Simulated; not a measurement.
# Li2Rh2Sn8Ge, PBE: a self-consistent calculation at fixed positions

Program: an electronic-structure code (development build), plane waves with its own PAW datasets. The cell is a crystal's, with a point defect. It was generated, and needn't be a real material.

## Input

Lengths are in Å, energies in eV and positions fractional. Keys for the starting density, mixing and convergence are left out.

```yaml
crystal:
  lattice:
    - [-0.000271, 6.683874, 0.006577]
    - [6.670982, -0.000271, -0.003826]
    - [3.338656, 3.336128, -5.744107]
  atoms:
    - { symbol: Li, position: [0.002302, 0.022911, 0.988435] }
    - { symbol: Li, position: [0.509711, 0.514002, 0.985847] }
    - { symbol: Rh, position: [0.22375, 0.233614, 0.525867] }
    - { symbol: Rh, position: [0.749195, 0.747859, 0.507456] }
    - { symbol: Sn, position: [0.716911, 0.534643, 0.26338] }
    - { symbol: Sn, position: [0.537896, 0.033437, 0.258792] }
    - { symbol: Sn, position: [0.03555, 0.238844, 0.23908] }
    - { symbol: Sn, position: [0.186723, 0.691051, 0.280092] }
    - { symbol: Sn, position: [0.808387, 0.300466, 0.731765] }
    - { symbol: Sn, position: [0.963218, 0.787383, 0.734012] }
    - { symbol: Sn, position: [0.465499, 0.955535, 0.762642] }
    - { symbol: Sn, position: [0.291027, 0.476501, 0.735175] }
    - { symbol: Ge, position: [0.007202, 0.508996, 0.005545] }
kpoints:
  mp_grid: { grid: [3, 3, 3], shift: [0.0, 0.5, 0.0] }
magnetization:
  spin_polarized: false
scf:
  occupations: { method: fermi_dirac }
  lower_state_search: "off"
hamiltonian:
  pseudopotentials: { kind: paw }
  xc: pbe
basis:
  ecutwfc: 420
```

## Result

- Free energy: -65695.1844 eV per cell, -5053.4757 eV per atom (its zero depends on the PAW datasets)
- Energy extrapolated to zero smearing: -65695.0866 eV per cell
- Valence electrons: 166
- k-points at the start of the run: 14
- Spin: not polarised

Electrons near each atom are the smooth valence density's integral over a sphere (radii in Å: Li 1.40, Rh 1.40, Sn 1.40, Ge 1.40). The spheres may overlap, only waves up to 11 Å⁻¹ are summed, and the values aren't ionic charges.

| Atom | Electrons |
|---|---|
| Li 1 | 2.88 |
| Li 2 | 2.85 |
| Rh 3 | 16.23 |
| Rh 4 | 16.26 |
| Sn 5 | 12.65 |
| Sn 6 | 12.19 |
| Sn 7 | 12.92 |
| Sn 8 | 12.27 |
| Sn 9 | 12.30 |
| Sn 10 | 12.58 |
| Sn 11 | 12.21 |
| Sn 12 | 12.60 |
| Ge 13 | 15.08 |

Long-wave Fourier components of the smooth valence density, as its integral over the cell times exp(-iG·r), in electrons:

| h k l | d, Å | Re | Im |
|---|---|---|---|
| 1 0 0 | 5.782 | 18.1 | 0.35 |
| 1 0 1 | 5.773 | 11.4 | -1.77 |
| 0 1 1 | 5.772 | -11.3 | 0.63 |
| 0 1 0 | 5.766 | -15.7 | 1.71 |
| 0 0 1 | 5.745 | -17.9 | 3.18 |
| 1 -1 0 | 4.722 | -5.90 | 3.00 |
| 1 1 1 | 4.721 | -1.06 | 3.06 |
| 1 -1 -1 | 3.652 | -28.6 | -3.61 |
| 1 1 0 | 3.649 | -34.0 | -2.86 |
| 1 1 2 | 3.647 | -27.1 | 2.28 |
| 1 -1 1 | 3.644 | -30.5 | 5.52 |
| 2 0 1 | 3.342 | 5.10 | 0.55 |
| 0 2 1 | 3.336 | 7.45 | -1.10 |
| 1 0 -1 | 3.326 | 5.16 | 0.17 |

This state isn't known to be the ground state.
